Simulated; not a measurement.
# CsCrP2S7, PBE: a self-consistent calculation at fixed positions

Program: an electronic-structure code (development build), plane waves with its own PAW datasets. The cell is a slab in vacuum. It was generated, and needn't be a real material.

## Input

Lengths are in Å, energies in eV and positions fractional. Keys for the starting density, mixing and convergence are left out.

```yaml
crystal:
  lattice:
    - [9.70857, 0.0, 0.0]
    - [0.030788, 6.500699, 0.0]
    - [0.0, 0.0, 15.646759]
  atoms:
    - { symbol: Cs, position: [0.634689, 0.174946, 0.212307] }
    - { symbol: Cr, position: [0.176795, 0.592029, 0.187705] }
    - { symbol: P, position: [0.438283, 0.70529, 0.088433] }
    - { symbol: P, position: [0.063148, 0.128461, 0.208955] }
    - { symbol: S, position: [0.411741, 0.723584, 0.213561] }
    - { symbol: S, position: [0.980254, 0.39181, 0.143483] }
    - { symbol: S, position: [0.271768, 0.540098, 0.042109] }
    - { symbol: S, position: [0.257538, 0.228443, 0.241678] }
    - { symbol: S, position: [0.617497, 0.558036, 0.04938] }
    - { symbol: S, position: [0.047172, 0.876682, 0.139728] }
    - { symbol: S, position: [0.434456, 0.015131, 0.044127] }
kpoints:
  mp_grid: { grid: [2, 3, 1], shift: [0.5, 0.0, 0.0] }
magnetization:
  spin_polarized: false
scf:
  occupations: { method: fermi_dirac }
  lower_state_search: "off"
hamiltonian:
  pseudopotentials: { kind: paw }
  xc: pbe
basis:
  ecutwfc: 420
```

## Result

- Free energy: -16876.1627 eV per cell, -1534.1966 eV per atom (its zero depends on the PAW datasets)
- Energy extrapolated to zero smearing: -16875.9815 eV per cell
- Valence electrons: 75
- k-points at the start of the run: 3
- Spin: not polarised

Electrons near each atom are the smooth valence density's integral over a sphere (radii in Å: Cs 1.40, Cr 1.40, P 1.39, S 1.32). The spheres may overlap, only waves up to 11 Å⁻¹ are summed, and the values aren't ionic charges.

| Atom | Electrons |
|---|---|
| Cs 1 | 6.68 |
| Cr 2 | 13.14 |
| P 3 | 5.53 |
| P 4 | 5.15 |
| S 5 | 5.49 |
| S 6 | 5.29 |
| S 7 | 5.29 |
| S 8 | 5.33 |
| S 9 | 5.28 |
| S 10 | 5.48 |
| S 11 | 5.20 |

Long-wave Fourier components of the smooth valence density, as its integral over the cell times exp(-iG·r), in electrons:

| h k l | d, Å | Re | Im |
|---|---|---|---|
| 0 0 1 | 15.647 | 38.5 | -53.4 |
| 1 0 0 | 9.709 | -3.56 | -22.9 |
| 1 0 1 | 8.249 | -22.8 | -13.1 |
| 1 0 -1 | 8.249 | 12.4 | -7.20 |
| 0 0 2 | 7.823 | -16.2 | -40.3 |
| 0 1 0 | 6.501 | -10.8 | 4.59 |
| 1 0 2 | 6.092 | -21.6 | 5.28 |
| 1 0 -2 | 6.092 | 1.50 | 11.4 |
| 0 1 1 | 6.003 | -7.31 | 13.6 |
| 0 1 -1 | 6.003 | -8.50 | 0.67 |
| 1 1 0 | 5.413 | 5.67 | 4.89 |
| 1 -1 0 | 5.390 | -12.4 | 11.8 |
| 0 0 3 | 5.216 | -20.5 | 1.79 |
| 1 1 1 | 5.116 | 9.95 | -4.45 |

This state isn't known to be the ground state.
